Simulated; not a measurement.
# Mn2S4Cs4, r2SCAN +U: a self-consistent calculation at fixed positions

Program: an electronic-structure code (development build), plane waves with its own PAW datasets. The cell is strained, with displaced atoms. It was generated, and needn't be a real material.

## Input

Lengths are in Å, energies in eV and positions fractional. Keys for the starting density, mixing and convergence are left out.

```yaml
crystal:
  lattice:
    - [0.015514, 0.112649, 6.370117]
    - [7.520877, -0.038256, 0.018356]
    - [3.717946, 6.670771, -3.054863]
  atoms:
    - { symbol: Mn, position: [0.256541, 0.005221, 0.002216] }
    - { symbol: Mn, position: [0.740606, 0.005899, 0.998542] }
    - { symbol: S, position: [0.909151, 0.271763, 0.807509] }
    - { symbol: S, position: [0.092872, 0.728151, 0.190267] }
    - { symbol: S, position: [0.609235, 0.066854, 0.202118] }
    - { symbol: S, position: [0.413692, 0.913603, 0.811478] }
    - { symbol: Cs, position: [0.145965, 0.193477, 0.295286] }
    - { symbol: Cs, position: [0.839333, 0.806539, 0.698532] }
    - { symbol: Cs, position: [0.344106, 0.48314, 0.702041] }
    - { symbol: Cs, position: [0.657457, 0.506823, 0.298389] }
kpoints:
  mp_grid: { grid: [3, 3, 3], shift: [0.0, 0.0, 0.0] }
magnetization:
  spin_polarized: false
scf:
  occupations: { method: fermi_dirac }
  lower_state_search: "off"
hamiltonian:
  pseudopotentials: { kind: paw }
  xc: r2scan
  hubbard:
    projectors: all-electron-ortho-atomic
    sites: [{ species: Mn, l: d, u: 2.42, j: 0.6 }]
basis:
  ecutwfc: 500
```

## Result

- Free energy: -34178.6111 eV per cell, -3417.8611 eV per atom (its zero depends on the PAW datasets)
- Energy extrapolated to zero smearing: -34178.5827 eV per cell
- Valence electrons: 90
- k-points at the start of the run: 14
- Spin: not polarised

Electrons near each atom are the smooth valence density's integral over a sphere (radii in Å: Mn 1.40, S 1.32, Cs 1.40). The spheres may overlap, only waves up to 11 Å⁻¹ are summed, and the values aren't ionic charges.

| Atom | Electrons |
|---|---|
| Mn 1 | 14.22 |
| Mn 2 | 14.29 |
| S 3 | 5.34 |
| S 4 | 5.31 |
| S 5 | 5.37 |
| S 6 | 5.33 |
| Cs 7 | 6.70 |
| Cs 8 | 6.70 |
| Cs 9 | 6.70 |
| Cs 10 | 6.70 |

Eigenvalues of the Hubbard occupation matrices (for one spin):

- Mn 1 3d: 0.13 0.14 0.66 0.96 0.98
- Mn 2 3d: 0.15 0.17 0.60 0.97 0.98

Long-wave Fourier components of the smooth valence density, as its integral over the cell times exp(-iG·r), in electrons:

| h k l | d, Å | Re | Im |
|---|---|---|---|
| 0 0 1 | 6.743 | 26.6 | -0.26 |
| 0 1 0 | 6.597 | 26.3 | -0.79 |
| 0 1 1 | 6.539 | 26.5 | -1.07 |
| 1 0 0 | 5.838 | -0.82 | 0.90 |
| 1 0 -1 | 5.680 | -1.27 | 0.35 |
| 1 1 0 | 4.872 | -2.39 | -0.10 |
| 1 -1 -1 | 4.847 | -0.45 | -0.13 |
| 1 -1 0 | 4.000 | 0.50 | 1.20 |
| 1 1 1 | 3.988 | -2.79 | -0.87 |
| 1 1 -1 | 3.911 | 0.95 | 0.26 |
| 0 1 -1 | 3.876 | 30.6 | -0.23 |
| 1 -1 -2 | 3.874 | -2.32 | -0.20 |
| 0 1 2 | 3.841 | 30.8 | -0.38 |
| 0 2 1 | 3.760 | 7.20 | -2.35 |

This state isn't known to be the ground state.
